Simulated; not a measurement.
# CuAg2Ti, r2SCAN: a self-consistent calculation at fixed positions

Program: an electronic-structure code (development build), plane waves with its own PAW datasets. The cell is a known structure type with other elements put in, then strained and with its atoms displaced. It was generated, and needn't be a real material.

## Input

Lengths are in Å, energies in eV and positions fractional. Keys for the starting density, mixing and convergence are left out.

```yaml
crystal:
  lattice:
    - [0.054658, 2.862181, 2.809993]
    - [2.819162, 2.0e-05, 2.864631]
    - [2.795447, 2.893105, 0.023734]
  atoms:
    - { symbol: Cu, position: [0.503043, 0.529815, 0.47265] }
    - { symbol: Ag, position: [0.765484, 0.725423, 0.735395] }
    - { symbol: Ag, position: [0.014809, 0.988801, 0.987827] }
    - { symbol: Ti, position: [0.303509, 0.246689, 0.179017] }
kpoints:
  mp_grid: { grid: [6, 6, 6], shift: [0.5, 0.0, 0.5] }
magnetization:
  spin_polarized: false
scf:
  occupations: { method: fermi_dirac }
  lower_state_search: "off"
hamiltonian:
  pseudopotentials: { kind: paw }
  xc: r2scan
basis:
  ecutwfc: 500
```

## Result

- Free energy: -24338.9106 eV per cell, -6084.7277 eV per atom (its zero depends on the PAW datasets)
- Energy extrapolated to zero smearing: -24338.8755 eV per cell
- Valence electrons: 69
- k-points at the start of the run: 108
- Spin: not polarised

Electrons near each atom are the smooth valence density's integral over a sphere (radii in Å: Cu 1.40, Ag 1.40, Ti 1.40). The spheres may overlap, only waves up to 11 Å⁻¹ are summed, and the values aren't ionic charges.

| Atom | Electrons |
|---|---|
| Cu 1 | 19.50 |
| Ag 2 | 19.08 |
| Ag 3 | 19.12 |
| Ti 4 | 11.74 |

Long-wave Fourier components of the smooth valence density, as its integral over the cell times exp(-iG·r), in electrons:

| h k l | d, Å | Re | Im |
|---|---|---|---|
| 1 1 1 | 3.295 | -0.80 | -4.24 |
| 0 1 0 | 3.295 | -3.44 | 9.19 |
| 0 0 1 | 3.256 | 0.56 | 4.68 |
| 1 0 0 | 3.210 | -3.15 | 4.93 |
| 1 0 1 | 2.877 | 7.09 | 1.26 |
| 1 1 0 | 2.825 | 7.28 | -1.71 |
| 0 1 1 | 2.779 | 8.17 | -4.48 |
| 0 1 -1 | 2.027 | 32.1 | -5.57 |
| 1 1 2 | 2.010 | 31.7 | 7.27 |
| 1 2 1 | 2.009 | 32.1 | 1.74 |
| 2 1 1 | 2.005 | 32.7 | -1.49 |
| 1 -1 0 | 1.988 | 31.7 | -3.15 |
| 1 0 -1 | 1.954 | 30.0 | -8.26 |
| 1 0 2 | 1.733 | -4.34 | -6.07 |

This state isn't known to be the ground state.
